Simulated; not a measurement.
# ZnI2, PBEsol: a self-consistent calculation at fixed positions

Program: an electronic-structure code (development build), plane waves with its own PAW datasets. The cell is strained, with displaced atoms. It was generated, and needn't be a real material.

## Input

Lengths are in Å, energies in eV and positions fractional. Keys for the starting density, mixing and convergence are left out.

```yaml
crystal:
  lattice:
    - [4.150148, -0.044592, 0.013497]
    - [-2.113692, 3.615736, 0.01491]
    - [-2.065187, 1.262281, 7.025387]
  atoms:
    - { symbol: Zn, position: [0.031318, 0.020752, 0.012163] }
    - { symbol: I, position: [0.238543, 0.686216, 0.765901] }
    - { symbol: I, position: [0.789381, 0.285547, 0.23799] }
kpoints:
  mp_grid: { grid: [5, 5, 3], shift: [0.5, 0.0, 0.5] }
magnetization:
  spin_polarized: false
scf:
  occupations: { method: gaussian, width: 0.1393 }
  lower_state_search: "off"
hamiltonian:
  pseudopotentials: { kind: paw }
  xc: pbesol
basis:
  ecutwfc: 420
```

## Result

- Free energy: -18146.7574 eV per cell, -6048.9191 eV per atom (its zero depends on the PAW datasets)
- Energy extrapolated to zero smearing: -18146.7574 eV per cell
- Valence electrons: 46
- k-points at the start of the run: 38
- Spin: not polarised

Electrons near each atom are the smooth valence density's integral over a sphere (radii in Å: Zn 1.40, I 1.40). The spheres may overlap, only waves up to 11 Å⁻¹ are summed, and the values aren't ionic charges.

| Atom | Electrons |
|---|---|
| Zn 1 | 10.93 |
| I 2 | 15.08 |
| I 3 | 15.06 |

Long-wave Fourier components of the smooth valence density, as the integral over the cell of the density times exp(-iG·r), in electrons:

| h k l | d, Å | Re | Im |
|---|---|---|---|
| 0 0 1 | 7.024 | 13.6 | -0.84 |
| 1 -1 -1 | 3.575 | 10.6 | -0.15 |
| 0 1 0 | 3.534 | 1.91 | -1.80 |
| 1 0 0 | 3.517 | 12.5 | -2.08 |
| 0 0 2 | 3.512 | -13.5 | -0.82 |
| 1 -1 0 | 3.429 | -12.9 | 3.32 |
| 0 1 1 | 3.413 | -13.1 | -3.53 |
| 1 0 -1 | 3.361 | -12.6 | 0.55 |
| 1 -1 -2 | 2.988 | 28.2 | -2.30 |
| 1 0 1 | 2.966 | 27.8 | -4.25 |
| 0 1 -1 | 2.951 | 26.5 | 1.40 |
| 0 1 2 | 2.751 | 10.1 | -2.08 |
| 1 -1 1 | 2.749 | 3.45 | -0.28 |
| 1 0 -2 | 2.704 | 1.78 | 0.04 |

This state isn't known to be the ground state.
